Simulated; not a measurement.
# ReN2F6, r2SCAN: a self-consistent calculation at fixed positions

Program: an electronic-structure code (development build), plane waves with its own PAW datasets. The cell is strained, with displaced atoms. It was generated, and needn't be a real material.

## Input

Lengths are in Å, energies in eV and positions fractional. Keys for the starting density, mixing and convergence are left out.

```yaml
crystal:
  lattice:
    - [3.088152, 5.081941, -0.035533]
    - [-3.064569, 5.068325, 0.140558]
    - [-0.137008, 0.047178, 4.766117]
  atoms:
    - { symbol: Re, position: [0.004453, 0.001613, 0.002865] }
    - { symbol: "N", position: [0.667226, 0.665453, 0.709145] }
    - { symbol: "N", position: [0.324456, 0.329177, 0.309275] }
    - { symbol: F, position: [0.293936, 0.852283, 0.233982] }
    - { symbol: F, position: [0.842257, 0.317979, 0.23172] }
    - { symbol: F, position: [0.840658, 0.842843, 0.225811] }
    - { symbol: F, position: [0.151307, 0.156188, 0.75981] }
    - { symbol: F, position: [0.16024, 0.68062, 0.768527] }
    - { symbol: F, position: [0.687554, 0.155642, 0.774318] }
kpoints:
  mp_grid: { grid: [4, 4, 4], shift: [0.0, 0.5, 0.0] }
magnetization:
  spin_polarized: false
scf:
  occupations: { method: fermi_dirac }
  lower_state_search: "off"
hamiltonian:
  pseudopotentials: { kind: paw }
  xc: r2scan
basis:
  ecutwfc: 500
```

## Result

- Free energy: -16489.5038 eV per cell, -1832.1671 eV per atom (its zero depends on the PAW datasets)
- Energy extrapolated to zero smearing: -16489.1118 eV per cell
- Valence electrons: 67
- k-points at the start of the run: 32
- Spin: not polarised

Electrons near each atom are the smooth valence density's integral over a sphere (radii in Å: Re 1.40, N 1.02, F 0.96). The spheres may overlap, only waves up to 11 Å⁻¹ are summed, and the values aren't ionic charges.

| Atom | Electrons |
|---|---|
| Re 1 | 13.89 |
| N 2 | 3.96 |
| N 3 | 3.96 |
| F 4 | 6.70 |
| F 5 | 6.61 |
| F 6 | 6.66 |
| F 7 | 6.67 |
| F 8 | 6.60 |
| F 9 | 6.65 |

Long-wave Fourier components of the smooth valence density, as its integral over the cell times exp(-iG·r), in electrons:

| h k l | d, Å | Re | Im |
|---|---|---|---|
| 1 0 0 | 5.269 | 17.5 | -0.50 |
| 0 1 0 | 5.244 | 16.5 | -0.38 |
| 1 1 0 | 5.074 | 16.3 | -0.48 |
| 0 0 1 | 4.760 | 12.8 | 0.00 |
| 0 1 1 | 3.634 | 14.0 | -0.12 |
| 1 0 -1 | 3.602 | 8.54 | 1.64 |
| 1 1 1 | 3.507 | 8.35 | 0.15 |
| 1 0 1 | 3.466 | 13.5 | 0.00 |
| 1 1 -1 | 3.437 | 14.0 | 0.12 |
| 0 1 -1 | 3.424 | 8.13 | 0.97 |
| 1 -1 0 | 3.072 | 3.88 | -0.58 |
| 2 1 0 | 2.970 | 3.84 | -1.72 |
| 1 2 0 | 2.957 | 3.30 | -0.27 |
| 1 -1 -1 | 2.652 | 5.29 | 0.09 |

This state isn't known to be the ground state.
